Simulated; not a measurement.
# NiO, PBE0: a self-consistent calculation at fixed positions

Program: an electronic-structure code (development build), plane waves with its own PAW datasets. The cell is a known structure type with other elements put in, at an estimated volume. It was generated, and needn't be a real material.

## Input

Lengths are in Å, energies in eV and positions fractional. Keys for the starting density, mixing and convergence are left out.

```yaml
crystal:
  lattice:
    - [0.0, 2.003098, 2.003098]
    - [2.003098, 0.0, 2.003098]
    - [2.003098, 2.003098, 0.0]
  atoms:
    - { symbol: Ni, position: [0.0, 0.0, 0.0], spin: 2.0 }
    - { symbol: O, position: [0.5, 0.5, 0.5], spin: 0.0 }
kpoints:
  mp_grid: { grid: [8, 8, 8], shift: [0, 0, 0] }
magnetization:
  spin_polarized: true
scf:
  occupations: { method: fermi_dirac }
hamiltonian:
  pseudopotentials: { kind: paw }
  xc: pbe0
basis:
  ecutwfc: 420
```

## Result

- Free energy: -6405.1811 eV per cell, -3202.5906 eV per atom (its zero depends on the PAW datasets)
- Energy extrapolated to zero smearing: -6405.1811 eV per cell
- Valence electrons: 24
- k-points at the start of the run: 29
- Spin: collinear
- Total spin moment of the cell: about 2.0 μB

Electrons near each atom are the smooth valence density's integral over a sphere (radii in Å: Ni 1.38, O 0.95). The spheres may overlap, only waves up to 11 Å⁻¹ are summed, and the values aren't ionic charges. The spin moments are the program's own, from other spheres that don't overlap.

| Atom | Electrons | Spin moment, μB |
|---|---|---|
| Ni 1 | 18.11 | 1.70 |
| O 2 | 5.90 | 0.26 |

Long-wave Fourier components of the smooth valence density, as its integral over the cell times exp(-iG·r), in electrons:

| h k l | d, Å | Re | Im |
|---|---|---|---|
| 0 0 1 | 2.313 | 8.04 | 0.00 |
| 0 1 0 | 2.313 | 8.04 | 0.00 |
| 1 0 0 | 2.313 | 8.04 | 0.00 |
| 1 1 1 | 2.313 | 8.04 | 0.00 |
| 0 1 1 | 2.003 | 13.6 | 0.00 |
| 1 0 1 | 2.003 | 13.6 | 0.00 |
| 1 1 0 | 2.003 | 13.6 | 0.00 |
| 1 2 1 | 1.416 | 8.91 | 0.00 |
| 2 1 1 | 1.416 | 8.91 | 0.00 |
| 0 1 -1 | 1.416 | 8.91 | 0.00 |
| 1 0 -1 | 1.416 | 8.91 | 0.00 |
| 1 1 2 | 1.416 | 8.91 | 0.00 |
| 1 -1 0 | 1.416 | 8.91 | 0.00 |
| 0 1 2 | 1.208 | 4.72 | 0.00 |

This state isn't known to be the ground state.
